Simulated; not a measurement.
# Y2Ag2O4MnInIr, r2SCAN: a self-consistent calculation at fixed positions

Program: an electronic-structure code (development build), plane waves with its own PAW datasets. The cell is a stack of two films. It was generated, and needn't be a real material.

## Input

Lengths are in Å, energies in eV and positions fractional. Keys for the starting density, mixing and convergence are left out.

```yaml
crystal:
  lattice:
    - [4.061711, -0.142178, 0.053335]
    - [-2.153986, 3.437991, -0.059667]
    - [0.203203, -0.145177, 15.212738]
  atoms:
    - { symbol: "Y", position: [0.412706, 0.952868, 0.1174] }
    - { symbol: "Y", position: [0.423727, 0.939337, 0.43961] }
    - { symbol: Ag, position: [0.773005, 0.605177, 0.282843] }
    - { symbol: Ag, position: [0.159282, 0.280153, 0.610351] }
    - { symbol: O, position: [0.732075, 0.580171, 0.167646] }
    - { symbol: O, position: [0.135983, 0.299248, 0.502108] }
    - { symbol: O, position: [0.750915, 0.592405, 0.387388] }
    - { symbol: O, position: [0.131722, 0.297549, 0.055227] }
    - { symbol: Mn, position: [0.334932, 0.317798, 0.746206], spin: -3.21 }
    - { symbol: In, position: [0.986861, 0.649188, 0.821903] }
    - { symbol: Ir, position: [0.727772, 0.998381, 0.893127], spin: 2.0 }
kpoints:
  mp_grid: { grid: [5, 5, 2], shift: [0.0, 0.0, 0.5] }
magnetization:
  spin_polarized: true
scf:
  occupations: { method: fermi_dirac }
  lower_state_search: "off"
hamiltonian:
  pseudopotentials: { kind: paw }
  xc: r2scan
basis:
  ecutwfc: 500
```

## Result

- Free energy: -46661.8311 eV per cell, -4241.9846 eV per atom (its zero depends on the PAW datasets)
- Valence electrons: 129
- Spin: collinear
- Total spin moment of the cell: about -4.6 μB

Electrons near each atom are the smooth valence density's integral over a sphere (radii in Å: Y 1.40, Ag 1.40, O 0.95, Mn 1.40, In 1.40, Ir 1.40). The spheres may overlap, only waves up to 11 Å⁻¹ are summed, and the values aren't ionic charges. The spin moments are the program's own, from other spheres that don't overlap.

| Atom | Electrons | Spin moment, μB |
|---|---|---|
| Y 1 | 8.71 | 0.00 |
| Y 2 | 8.69 | 0.00 |
| Ag 3 | 19.86 | 0.00 |
| Ag 4 | 19.13 | -0.08 |
| O 5 | 5.87 | 0.00 |
| O 6 | 5.94 | 0.00 |
| O 7 | 6.10 | 0.00 |
| O 8 | 5.54 | -0.02 |
| Mn 9 | 14.44 | -3.66 |
| In 10 | 12.00 | 0.02 |
| Ir 11 | 15.89 | -0.32 |

Long-wave Fourier components of the smooth valence density, as its integral over the cell times exp(-iG·r), in electrons:

| h k l | d, Å | Re | Im |
|---|---|---|---|
| 0 0 1 | 15.207 | -3.83 | 8.15 |
| 0 0 2 | 7.603 | -14.7 | 7.30 |
| 0 0 3 | 5.069 | -11.5 | 1.92 |
| 0 0 4 | 3.802 | -12.7 | -12.2 |
| 1 -1 0 | 3.585 | 21.1 | -1.42 |
| 1 -1 1 | 3.515 | -35.5 | 8.36 |
| 1 -1 -1 | 3.465 | 11.2 | -5.83 |
| 1 0 0 | 3.366 | 6.35 | 0.76 |
| 0 1 0 | 3.360 | -12.0 | -8.69 |
| 1 0 1 | 3.295 | 22.6 | 22.2 |
| 0 1 -1 | 3.293 | -13.7 | 2.44 |
| 1 -1 2 | 3.284 | -3.06 | 16.2 |
| 1 0 -1 | 3.278 | -28.0 | 5.96 |
| 0 1 1 | 3.269 | 35.1 | 18.0 |

This state isn't known to be the ground state.
